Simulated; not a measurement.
# Na2Ge2Al2, PBE: a self-consistent calculation at fixed positions

Program: an electronic-structure code (development build), plane waves with its own PAW datasets. The cell is strained, with displaced atoms. It was generated, and needn't be a real material.

## Input

Lengths are in Å, energies in eV and positions fractional. Keys for the starting density, mixing and convergence are left out.

```yaml
crystal:
  lattice:
    - [4.106046, -0.061402, 0.042051]
    - [-0.061402, 4.15294, -0.17365]
    - [0.075003, -0.309726, 7.589433]
  atoms:
    - { symbol: Na, position: [0.255537, 0.271569, 0.599519] }
    - { symbol: Na, position: [0.75241, 0.798225, 0.396682] }
    - { symbol: Ge, position: [0.278157, 0.25123, 0.22088] }
    - { symbol: Ge, position: [0.768075, 0.775491, 0.773151] }
    - { symbol: Al, position: [0.741834, 0.290392, 0.994975] }
    - { symbol: Al, position: [0.253517, 0.767335, 0.996791] }
kpoints:
  mp_grid: { grid: [5, 4, 3], shift: [0.5, 0.0, 0.0] }
magnetization:
  spin_polarized: false
scf:
  occupations: { method: methfessel_paxton, width: 0.1098 }
  lower_state_search: "off"
hamiltonian:
  pseudopotentials: { kind: paw }
  xc: pbe
basis:
  ecutwfc: 420
```

## Result

- Free energy: -12638.5266 eV per cell, -2106.4211 eV per atom (its zero depends on the PAW datasets)
- Energy extrapolated to zero smearing: -12638.5269 eV per cell
- Valence electrons: 52
- k-points at the start of the run: 31
- Spin: not polarised

Electrons near each atom are the smooth valence density's integral over a sphere (radii in Å: Na 1.40, Ge 1.40, Al 1.40). The spheres may overlap, only waves up to 11 Å⁻¹ are summed, and the values aren't ionic charges.

| Atom | Electrons |
|---|---|
| Na 1 | 8.29 |
| Na 2 | 8.29 |
| Ge 3 | 13.00 |
| Ge 4 | 12.99 |
| Al 5 | 2.06 |
| Al 6 | 2.07 |

Long-wave Fourier components of the smooth valence density, as the integral over the cell of the density times exp(-iG·r), in electrons:

| h k l | d, Å | Re | Im |
|---|---|---|---|
| 0 0 1 | 7.569 | -4.51 | 0.03 |
| 0 1 0 | 4.141 | 2.72 | -0.38 |
| 1 0 0 | 4.104 | -0.94 | 0.10 |
| 0 0 2 | 3.784 | -14.5 | -0.58 |
| 0 1 -1 | 3.765 | 12.4 | -0.03 |
| 1 0 1 | 3.636 | -12.7 | 2.58 |
| 1 0 -1 | 3.580 | 12.3 | -3.12 |
| 0 1 1 | 3.514 | -13.3 | -0.18 |
| 1 -1 0 | 2.958 | 31.1 | 1.18 |
| 0 1 -2 | 2.915 | 17.1 | -3.64 |
| 1 1 0 | 2.874 | -30.3 | 7.32 |
| 1 -1 1 | 2.824 | -9.17 | -2.18 |
| 1 0 2 | 2.808 | -17.8 | 0.61 |
| 1 0 -2 | 2.757 | 18.5 | -1.79 |

This state isn't known to be the ground state.
